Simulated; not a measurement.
# OsK2Cl6H4, r2SCAN: a self-consistent calculation at fixed positions

Program: an electronic-structure code (development build), plane waves with its own PAW datasets. The cell is a known structure type with other elements put in, then strained and with its atoms displaced. It was generated, and needn't be a real material.

## Input

Lengths are in Å, energies in eV and positions fractional. Keys for the starting density, mixing and convergence are left out.

```yaml
crystal:
  lattice:
    - [-0.013323, 6.713641, -0.042788]
    - [6.691991, -0.013323, 0.038332]
    - [3.307021, 3.386228, -5.67314]
  atoms:
    - { symbol: Os, position: [0.496039, 0.496473, 0.002368] }
    - { symbol: K, position: [0.245287, 0.741574, 0.509014] }
    - { symbol: K, position: [0.746883, 0.247236, 0.500361] }
    - { symbol: Cl, position: [0.313999, 0.317422, 0.376238] }
    - { symbol: Cl, position: [0.68219, 0.681691, 0.628655] }
    - { symbol: Cl, position: [0.75811, 0.751725, 0.996757] }
    - { symbol: Cl, position: [0.758408, 0.245434, 2.9e-05] }
    - { symbol: Cl, position: [0.251936, 0.25743, 0.990959] }
    - { symbol: Cl, position: [0.249761, 0.753089, 0.002424] }
    - { symbol: H, position: [0.869823, 0.867829, 0.003397] }
    - { symbol: H, position: [0.870672, 0.122866, 0.005339] }
    - { symbol: H, position: [0.123356, 0.12768, 0.999827] }
    - { symbol: H, position: [0.121998, 0.872146, 0.008186] }
kpoints:
  mp_grid: { grid: [3, 3, 3], shift: [0.5, 0.0, 0.0] }
magnetization:
  spin_polarized: false
scf:
  occupations: { method: fermi_dirac }
  lower_state_search: "off"
hamiltonian:
  pseudopotentials: { kind: paw }
  xc: r2scan
basis:
  ecutwfc: 500
```

## Result

- Free energy: -21047.8671 eV per cell, -1619.0667 eV per atom (its zero depends on the PAW datasets)
- Energy extrapolated to zero smearing: -21047.7972 eV per cell
- Valence electrons: 80
- k-points at the start of the run: 14
- Spin: not polarised

Electrons near each atom are the smooth valence density's integral over a sphere (radii in Å: Os 1.40, K 1.40, Cl 1.28, H 0.66). The spheres may overlap, only waves up to 11 Å⁻¹ are summed, and the values aren't ionic charges.

| Atom | Electrons |
|---|---|
| Os 1 | 15.60 |
| K 2 | 7.78 |
| K 3 | 7.78 |
| Cl 4 | 6.52 |
| Cl 5 | 6.52 |
| Cl 6 | 6.67 |
| Cl 7 | 6.66 |
| Cl 8 | 6.66 |
| Cl 9 | 6.64 |
| H 10 | 1.06 |
| H 11 | 1.05 |
| H 12 | 0.95 |
| H 13 | 0.96 |

Long-wave Fourier components of the smooth valence density, as its integral over the cell times exp(-iG·r), in electrons:

| h k l | d, Å | Re | Im |
|---|---|---|---|
| 1 0 1 | 5.809 | -14.6 | -0.17 |
| 0 1 0 | 5.792 | -16.3 | -0.29 |
| 1 0 0 | 5.745 | -15.3 | -0.40 |
| 0 1 1 | 5.735 | -15.2 | -0.08 |
| 0 0 1 | 5.670 | 17.1 | 0.64 |
| 1 -1 0 | 4.748 | 11.5 | 0.57 |
| 1 1 1 | 4.730 | 11.4 | -0.11 |
| 1 -1 1 | 3.671 | 17.6 | 0.08 |
| 1 1 2 | 3.634 | 17.1 | -0.24 |
| 1 1 0 | 3.631 | 17.7 | 1.52 |
| 1 -1 -1 | 3.610 | 17.3 | 0.11 |
| 2 0 1 | 3.357 | 13.2 | 1.32 |
| 0 2 1 | 3.346 | 13.1 | 0.82 |
| 1 0 2 | 3.312 | -0.76 | -0.12 |

This state isn't known to be the ground state.
